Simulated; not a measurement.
# Mn2, PBE: a self-consistent calculation at fixed positions

Program: an electronic-structure code (development build), plane waves with its own PAW datasets. The cell is a known structure type with other elements put in, at an estimated volume. It was generated, and needn't be a real material.

## Input

Lengths are in Å, energies in eV and positions fractional. Keys for the starting density, mixing and convergence are left out.

```yaml
crystal:
  lattice:
    - [2.97845055, 0.0, 0.0]
    - [0.0, 2.97845055, 0.0]
    - [0.0, 0.0, 2.97845055]
  atoms:
    - { symbol: Mn, position: [0.0, 0.0, 0.0], spin: 4.25, spin_axis: [0.0, 0.0, 1.0] }
    - { symbol: Mn, position: [0.5, 0.5, 0.5], spin: 4.25, spin_axis: [0.86603, 0.0, -0.5] }
kpoints:
  mp_grid: { grid: [6, 6, 6], shift: [0.5, 0.5, 0.5] }
magnetization:
  noncollinear: true
  spin_orbit: false
scf:
  occupations: { method: methfessel_paxton, width: 0.1094 }
hamiltonian:
  pseudopotentials: { kind: paw }
  xc: pbe
basis:
  ecutwfc: 420
```

## Result

The moments were held by a constraint that the input above leaves out: spin_locking {"lock_directions": true}.

- Free energy: -7797.1988 eV per cell, -3898.5994 eV per atom (its zero depends on the PAW datasets)
- Energy extrapolated to zero smearing: -7797.1971 eV per cell
- Valence electrons: 30
- k-points at the start of the run: 10
- Spin: spinor wavefunctions
- Total spin moment of the cell: about (2.3, 0.0, 1.4) μB

Electrons near each atom are the smooth valence density's integral over a sphere (radii in Å: Mn 1.40). The spheres may overlap, only waves up to 11 Å⁻¹ are summed, and the values aren't ionic charges. The spin moments are the program's own, under a smooth weight round each atom that overlaps its neighbours', so an atom can show some of a neighbour's spin and they needn't add up to the total.

| Atom | Electrons | Spin moment (x, y, z), μB |
|---|---|---|
| Mn 1 | 14.61 | 0.04, 0.00, 2.50 |
| Mn 2 | 14.61 | 2.18, 0.00, -1.22 |

Long-wave Fourier components of the smooth valence density, as its integral over the cell times exp(-iG·r), in electrons:

| h k l | d, Å | Re | Im |
|---|---|---|---|
| 0 1 1 | 2.106 | 15.7 | 0.00 |
| 0 1 -1 | 2.106 | 15.7 | 0.00 |
| 1 0 1 | 2.106 | 15.7 | 0.00 |
| 1 0 -1 | 2.106 | 15.7 | 0.00 |
| 1 1 0 | 2.106 | 15.7 | 0.00 |
| 1 -1 0 | 2.106 | 15.7 | 0.00 |
| 0 0 2 | 1.489 | 10.3 | 0.00 |
| 0 2 0 | 1.489 | 10.3 | 0.00 |
| 2 0 0 | 1.489 | 10.3 | 0.00 |
| 1 1 2 | 1.216 | 7.03 | 0.00 |
| 1 1 -2 | 1.216 | 7.03 | 0.00 |
| 1 -1 2 | 1.216 | 7.03 | 0.00 |
| 1 -1 -2 | 1.216 | 7.03 | 0.00 |
| 1 2 1 | 1.216 | 7.03 | 0.00 |
